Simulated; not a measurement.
# FeGa8Er2, PBE: a self-consistent calculation at fixed positions

Program: an electronic-structure code (development build), plane waves with its own PAW datasets. The cell is a known structure type with other elements put in, then strained and with its atoms displaced. It was generated, and needn't be a real material.

## Input

Lengths are in Å, energies in eV and positions fractional. Keys for the starting density, mixing and convergence are left out.

```yaml
crystal:
  lattice:
    - [4.171425, 0.019082, 0.03252]
    - [0.019082, 4.226016, -0.015806]
    - [0.085159, -0.041391, 11.126892]
  atoms:
    - { symbol: Fe, position: [0.96918, 0.041419, 0.989652] }
    - { symbol: Ga, position: [0.968673, 0.486503, 0.11495] }
    - { symbol: Ga, position: [0.532096, 0.012116, 0.134502] }
    - { symbol: Ga, position: [0.980824, 0.5295, 0.911409] }
    - { symbol: Ga, position: [0.503581, 0.956036, 0.88169] }
    - { symbol: Ga, position: [0.51319, 0.583869, 0.288423] }
    - { symbol: Ga, position: [0.483419, 0.459777, 0.721478] }
    - { symbol: Er, position: [0.980781, 0.98426, 0.317493] }
    - { symbol: Er, position: [0.054724, 0.961957, 0.672847] }
    - { symbol: Ga, position: [0.018019, 0.534146, 0.511795] }
    - { symbol: Ga, position: [0.581807, 0.991816, 0.495048] }
kpoints:
  mp_grid: { grid: [4, 4, 2], shift: [0.5, 0.5, 0.0] }
magnetization:
  spin_polarized: false
scf:
  occupations: { method: fermi_dirac }
  lower_state_search: "off"
hamiltonian:
  pseudopotentials: { kind: paw }
  xc: pbe
basis:
  ecutwfc: 420
```

## Result

- Free energy: -58918.5991 eV per cell, -5356.2363 eV per atom (its zero depends on the PAW datasets)
- Energy extrapolated to zero smearing: -58918.0590 eV per cell
- Valence electrons: 164
- k-points at the start of the run: 16
- Spin: not polarised

Electrons near each atom are the smooth valence density's integral over a sphere (radii in Å: Fe 1.40, Ga 1.40, Er 1.40). The spheres may overlap, only waves up to 11 Å⁻¹ are summed, and the values aren't ionic charges.

| Atom | Electrons |
|---|---|
| Fe 1 | 16.15 |
| Ga 2 | 12.31 |
| Ga 3 | 12.15 |
| Ga 4 | 12.43 |
| Ga 5 | 12.19 |
| Ga 6 | 12.16 |
| Ga 7 | 12.02 |
| Er 8 | 20.29 |
| Er 9 | 20.20 |
| Ga 10 | 12.09 |
| Ga 11 | 12.11 |

Long-wave Fourier components of the smooth valence density, as its integral over the cell times exp(-iG·r), in electrons:

| h k l | d, Å | Re | Im |
|---|---|---|---|
| 0 0 1 | 11.126 | 4.30 | -1.41 |
| 0 0 2 | 5.563 | -1.09 | -0.27 |
| 0 1 0 | 4.226 | 27.9 | 11.0 |
| 1 0 0 | 4.171 | 26.9 | 8.29 |
| 0 1 -1 | 3.960 | -2.06 | -5.25 |
| 0 1 1 | 3.941 | 1.16 | -8.76 |
| 1 0 1 | 3.925 | 14.5 | 4.36 |
| 1 0 -1 | 3.886 | -7.34 | 4.66 |
| 0 0 3 | 3.709 | 15.6 | 9.58 |
| 0 1 -2 | 3.377 | 9.85 | -7.67 |
| 1 0 2 | 3.362 | 13.0 | 5.54 |
| 0 1 2 | 3.353 | -2.67 | -1.95 |
| 1 0 -2 | 3.312 | 22.4 | 11.5 |
| 1 1 0 | 2.982 | 3.92 | 4.19 |

This state isn't known to be the ground state.
